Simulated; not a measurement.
# CoN6C6H3, PBE: a self-consistent calculation at fixed positions

Program: an electronic-structure code (development build), plane waves with its own PAW datasets. The cell is strained, with displaced atoms. It was generated, and needn't be a real material.

## Input

Lengths are in Å, energies in eV and positions fractional. Keys for the starting density, mixing and convergence are left out.

```yaml
crystal:
  lattice:
    - [6.399336, 0.01523, 0.181608]
    - [-3.186479, 5.600677, 0.006199]
    - [0.161977, 0.099901, 5.92361]
  atoms:
    - { symbol: Co, position: [0.013899, 0.017027, 0.986272] }
    - { symbol: "N", position: [0.35773, 0.997241, 0.321032] }
    - { symbol: "N", position: [0.018745, 0.380203, 0.292632] }
    - { symbol: "N", position: [0.629927, 0.639126, 0.322648] }
    - { symbol: "N", position: [0.004774, 0.630893, 0.674672] }
    - { symbol: "N", position: [0.641639, 0.0117, 0.695181] }
    - { symbol: "N", position: [0.381904, 0.390706, 0.664192] }
    - { symbol: C, position: [0.238522, 0.011241, 0.198769] }
    - { symbol: C, position: [0.027734, 0.260345, 0.189659] }
    - { symbol: C, position: [0.789513, 0.78122, 0.175777] }
    - { symbol: C, position: [0.98549, 0.776745, 0.838803] }
    - { symbol: C, position: [0.773315, 0.015442, 0.828537] }
    - { symbol: C, position: [0.236309, 0.22605, 0.839243] }
    - { symbol: H, position: [0.507048, 0.017311, 0.489374] }
    - { symbol: H, position: [0.014633, 0.493097, 0.503124] }
    - { symbol: H, position: [0.508195, 0.514366, 0.479822] }
kpoints:
  mp_grid: { grid: [3, 3, 3], shift: [0.0, 0.5, 0.5] }
magnetization:
  spin_polarized: false
scf:
  occupations: { method: fermi_dirac }
  lower_state_search: "off"
hamiltonian:
  pseudopotentials: { kind: paw }
  xc: pbe
basis:
  ecutwfc: 420
```

## Result

- Free energy: -8969.6837 eV per cell, -560.6052 eV per atom (its zero depends on the PAW datasets)
- Energy extrapolated to zero smearing: -8969.6837 eV per cell
- Valence electrons: 74
- k-points at the start of the run: 14
- Spin: not polarised

Electrons near each atom are the smooth valence density's integral over a sphere (radii in Å: Co 1.39, N 1.02, C 1.06, H 0.66). The spheres may overlap, only waves up to 11 Å⁻¹ are summed, and the values aren't ionic charges.

| Atom | Electrons |
|---|---|
| Co 1 | 19.18 |
| N 2 | 5.44 |
| N 3 | 5.74 |
| N 4 | 5.17 |
| N 5 | 4.84 |
| N 6 | 5.25 |
| N 7 | 4.88 |
| C 8 | 4.75 |
| C 9 | 5.27 |
| C 10 | 4.27 |
| C 11 | 4.02 |
| C 12 | 4.59 |
| C 13 | 4.21 |
| H 14 | 0.50 |
| H 15 | 0.54 |
| H 16 | 0.75 |

Long-wave Fourier components of the smooth valence density, as the integral over the cell of the density times exp(-iG·r), in electrons:

| h k l | d, Å | Re | Im |
|---|---|---|---|
| 0 0 1 | 5.914 | 11.1 | 0.37 |
| 0 1 0 | 5.606 | 18.8 | -1.81 |
| 1 0 0 | 5.561 | 19.8 | -2.20 |
| 1 -1 0 | 5.545 | 20.1 | 0.74 |
| 1 0 1 | 4.190 | 17.9 | -0.21 |
| 0 1 1 | 4.139 | 19.5 | -0.42 |
| 1 -1 1 | 4.110 | 18.2 | 1.47 |
| 0 1 -1 | 4.001 | 19.1 | -3.77 |
| 1 -1 -1 | 3.983 | 18.4 | 0.06 |
| 1 0 -1 | 3.925 | 21.5 | -0.86 |
| 1 1 0 | 3.231 | -1.15 | -1.58 |
| 1 -2 0 | 3.222 | -1.05 | -0.56 |
| 2 -1 0 | 3.196 | -0.61 | -0.29 |
| 0 0 2 | 2.957 | -7.13 | 2.61 |

This state isn't known to be the ground state. Spin polarisation was switched off, and a magnetic state may lie much lower.
